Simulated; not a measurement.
# Ti4Au2B4, PBE: a self-consistent calculation at fixed positions

Program: an electronic-structure code (development build), plane waves with its own PAW datasets. The cell is a known structure type with other elements put in, then strained and with its atoms displaced. It was generated, and needn't be a real material.

## Input

Lengths are in Å, energies in eV and positions fractional. Keys for the starting density, mixing and convergence are left out.

```yaml
crystal:
  lattice:
    - [5.917771, 0.039417, 0.001315]
    - [0.039417, 5.892685, 0.017696]
    - [0.000711, 0.009568, 3.196392]
  atoms:
    - { symbol: Ti, position: [0.164041, 0.679733, 0.475043] }
    - { symbol: Ti, position: [0.346179, 0.194642, 0.479344] }
    - { symbol: Ti, position: [0.801098, 0.302106, 0.514438] }
    - { symbol: Ti, position: [0.672247, 0.825542, 0.519733] }
    - { symbol: Au, position: [0.990481, 0.968322, 0.036634] }
    - { symbol: Au, position: [0.535521, 0.517367, 0.010959] }
    - { symbol: B, position: [0.387657, 0.854131, 0.04833] }
    - { symbol: B, position: [0.106025, 0.384915, 0.046103] }
    - { symbol: B, position: [0.596053, 0.140695, 0.014334] }
    - { symbol: B, position: [0.868341, 0.621754, 0.003178] }
kpoints:
  mp_grid: { grid: [3, 3, 6], shift: [0.5, 0.5, 0.0] }
magnetization:
  spin_polarized: false
scf:
  occupations: { method: fermi_dirac }
  lower_state_search: "off"
hamiltonian:
  pseudopotentials: { kind: paw }
  xc: pbe
basis:
  ecutwfc: 420
```

## Result

- Free energy: -36923.0875 eV per cell, -3692.3088 eV per atom (its zero depends on the PAW datasets)
- Energy extrapolated to zero smearing: -36922.9891 eV per cell
- Valence electrons: 98
- k-points at the start of the run: 28
- Spin: not polarised

Electrons near each atom are the smooth valence density's integral over a sphere (radii in Å: Ti 1.40, Au 1.40, B 1.15). The spheres may overlap, only waves up to 11 Å⁻¹ are summed, and the values aren't ionic charges.

| Atom | Electrons |
|---|---|
| Ti 1 | 11.45 |
| Ti 2 | 11.33 |
| Ti 3 | 11.44 |
| Ti 4 | 11.56 |
| Au 5 | 18.36 |
| Au 6 | 18.60 |
| B 7 | 3.02 |
| B 8 | 2.83 |
| B 9 | 3.14 |
| B 10 | 3.23 |

Long-wave Fourier components of the smooth valence density, as its integral over the cell times exp(-iG·r), in electrons:

| h k l | d, Å | Re | Im |
|---|---|---|---|
| 1 0 0 | 5.917 | -2.07 | 6.33 |
| 0 1 0 | 5.892 | -0.27 | 4.22 |
| 1 1 0 | 4.203 | 18.1 | 3.04 |
| 1 -1 0 | 4.148 | 16.8 | -4.76 |
| 0 0 1 | 3.196 | -0.47 | -5.37 |
| 2 0 0 | 2.959 | 6.91 | -4.84 |
| 0 2 0 | 2.946 | 1.20 | 1.96 |
| 0 1 1 | 2.817 | -0.49 | 2.66 |
| 1 0 1 | 2.813 | -1.86 | 0.12 |
| 1 0 -1 | 2.812 | 4.49 | 4.00 |
| 0 1 -1 | 2.803 | -1.54 | 5.39 |
| 2 1 0 | 2.658 | 18.2 | 10.2 |
| 1 2 0 | 2.651 | -11.9 | 7.22 |
| 2 -1 0 | 2.630 | -14.8 | 2.71 |

This state isn't known to be the ground state.
